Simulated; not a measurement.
# Rb3Yb, ωPBEh: a self-consistent calculation at fixed positions

Program: an electronic-structure code (development build), plane waves with its own PAW datasets. The cell is a known structure type with other elements put in, at an estimated volume. It was generated, and needn't be a real material.

## Input

Lengths are in Å, energies in eV and positions fractional. Keys for the starting density, mixing and convergence are left out.

```yaml
crystal:
  lattice:
    - [5.33158115, 0.0, 0.0]
    - [0.0, 5.33158115, 0.0]
    - [0.0, 0.0, 5.33158115]
  atoms:
    - { symbol: Rb, position: [0.0, 0.5, 0.5] }
    - { symbol: Rb, position: [0.5, 0.0, 0.5] }
    - { symbol: Rb, position: [0.5, 0.5, 0.0] }
    - { symbol: Yb, position: [0.0, 0.0, 0.0], spin: 1.0 }
kpoints:
  mp_grid: { grid: [2, 2, 2], shift: [0, 0, 0] }
magnetization:
  spin_polarized: true
scf:
  occupations: { method: fermi_dirac }
hamiltonian:
  pseudopotentials: { kind: paw }
  xc: wpbeh
basis:
  ecutwfc: 420
```

## Result

The hybrid ran on the mesh above. Its free energy and density were then corrected to a 4×4×4 mesh, by adding the change that a PBE run showed between the two meshes.

- Free energy: -23588.6943 eV per cell, -5897.1736 eV per atom (its zero depends on the PAW datasets)
- Valence electrons: 51
- k-points at the start of the run: 4
- Spin: collinear
- Total spin moment of the cell: about 0.8 μB

Electrons near each atom are the smooth valence density's integral over a sphere (radii in Å: Rb 1.40, Yb 1.40). The spheres may overlap, only waves up to 11 Å⁻¹ are summed, and the values aren't ionic charges. The spin moments are the program's own, from other spheres that don't overlap.

| Atom | Electrons | Spin moment, μB |
|---|---|---|
| Rb 1 | 7.53 | 0.08 |
| Rb 2 | 7.53 | 0.08 |
| Rb 3 | 7.53 | 0.08 |
| Yb 4 | 22.10 | 0.08 |

Long-wave Fourier components of the smooth valence density, as its integral over the cell times exp(-iG·r), in electrons:

| h k l | d, Å | Re | Im |
|---|---|---|---|
| 0 0 1 | 5.332 | 14.1 | 0.00 |
| 0 1 0 | 5.332 | 14.1 | 0.00 |
| 1 0 0 | 5.332 | 14.1 | 0.00 |
| 0 1 1 | 3.770 | 13.2 | 0.00 |
| 0 1 -1 | 3.770 | 13.2 | 0.00 |
| 1 0 1 | 3.770 | 13.2 | 0.00 |
| 1 0 -1 | 3.770 | 13.2 | 0.00 |
| 1 1 0 | 3.770 | 13.2 | 0.00 |
| 1 -1 0 | 3.770 | 13.2 | 0.00 |
| 1 1 1 | 3.078 | 29.4 | 0.00 |
| 1 1 -1 | 3.078 | 29.4 | 0.00 |
| 1 -1 1 | 3.078 | 29.4 | 0.00 |
| 1 -1 -1 | 3.078 | 29.4 | 0.00 |
| 0 0 2 | 2.666 | 26.0 | 0.00 |

This state isn't known to be the ground state.
